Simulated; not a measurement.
# Hg6Sc, HSE06: a self-consistent calculation at fixed positions

Program: an electronic-structure code (development build), plane waves with its own PAW datasets. The cell is a crystal's, with a point defect. It was generated, and needn't be a real material.

## Input

Lengths are in Å, energies in eV and positions fractional. Keys for the starting density, mixing and convergence are left out.

```yaml
crystal:
  lattice:
    - [6.258478, 0.03877, 0.031878]
    - [-3.095663, 5.443726, 0.017317]
    - [0.023834, 0.028712, 4.403273]
  atoms:
    - { symbol: Hg, position: [0.839823, 0.676422, 0.253021] }
    - { symbol: Hg, position: [0.162035, 0.821435, 0.736056] }
    - { symbol: Hg, position: [0.330699, 0.159273, 0.240833] }
    - { symbol: Hg, position: [0.171048, 0.342482, 0.75334] }
    - { symbol: Hg, position: [0.820418, 0.166759, 0.258636] }
    - { symbol: Hg, position: [0.667091, 0.83743, 0.758327] }
    - { symbol: Sc, position: [0.676102, 0.349078, 0.742447] }
kpoints:
  mp_grid: { grid: [2, 2, 3], shift: [0, 0, 0] }
magnetization:
  spin_polarized: false
scf:
  occupations: { method: fermi_dirac }
hamiltonian:
  pseudopotentials: { kind: paw }
  xc: hse06
basis:
  ecutwfc: 420
```

## Result

The hybrid ran on the mesh above. Its free energy and density were then corrected to a 4×4×4 mesh, by adding the change that a PBE run showed between the two meshes.

- Free energy: -85036.2776 eV per cell, -12148.0397 eV per atom (its zero depends on the PAW datasets)
- Valence electrons: 131
- k-points at the start of the run: 8
- Spin: not polarised

Electrons near each atom are the smooth valence density's integral over a sphere (radii in Å: Hg 1.40, Sc 1.40). The spheres may overlap, only waves up to 11 Å⁻¹ are summed, and the values aren't ionic charges.

| Atom | Electrons |
|---|---|
| Hg 1 | 18.77 |
| Hg 2 | 18.68 |
| Hg 3 | 18.73 |
| Hg 4 | 18.65 |
| Hg 5 | 18.75 |
| Hg 6 | 18.68 |
| Sc 7 | 9.56 |

Long-wave Fourier components of the smooth valence density, as its integral over the cell times exp(-iG·r), in electrons:

| h k l | d, Å | Re | Im |
|---|---|---|---|
| 0 1 0 | 5.463 | 11.8 | -5.47 |
| 1 0 0 | 5.459 | 12.7 | 8.17 |
| 1 -1 0 | 5.402 | 10.1 | -7.84 |
| 0 0 1 | 4.403 | -0.87 | 8.07 |
| 1 0 1 | 3.453 | 16.3 | -3.22 |
| 0 1 1 | 3.449 | -18.2 | -7.30 |
| 1 -1 1 | 3.417 | -17.1 | -2.15 |
| 1 -1 -1 | 3.408 | 21.1 | 4.35 |
| 0 1 -1 | 3.407 | 18.2 | 5.85 |
| 1 0 -1 | 3.402 | -19.2 | 2.18 |
| 1 1 0 | 3.164 | -19.6 | 3.35 |
| 1 -2 0 | 3.131 | -19.3 | -1.16 |
| 2 -1 0 | 3.129 | -19.2 | -2.35 |
| 0 2 0 | 2.731 | -36.2 | 5.57 |

This state isn't known to be the ground state.
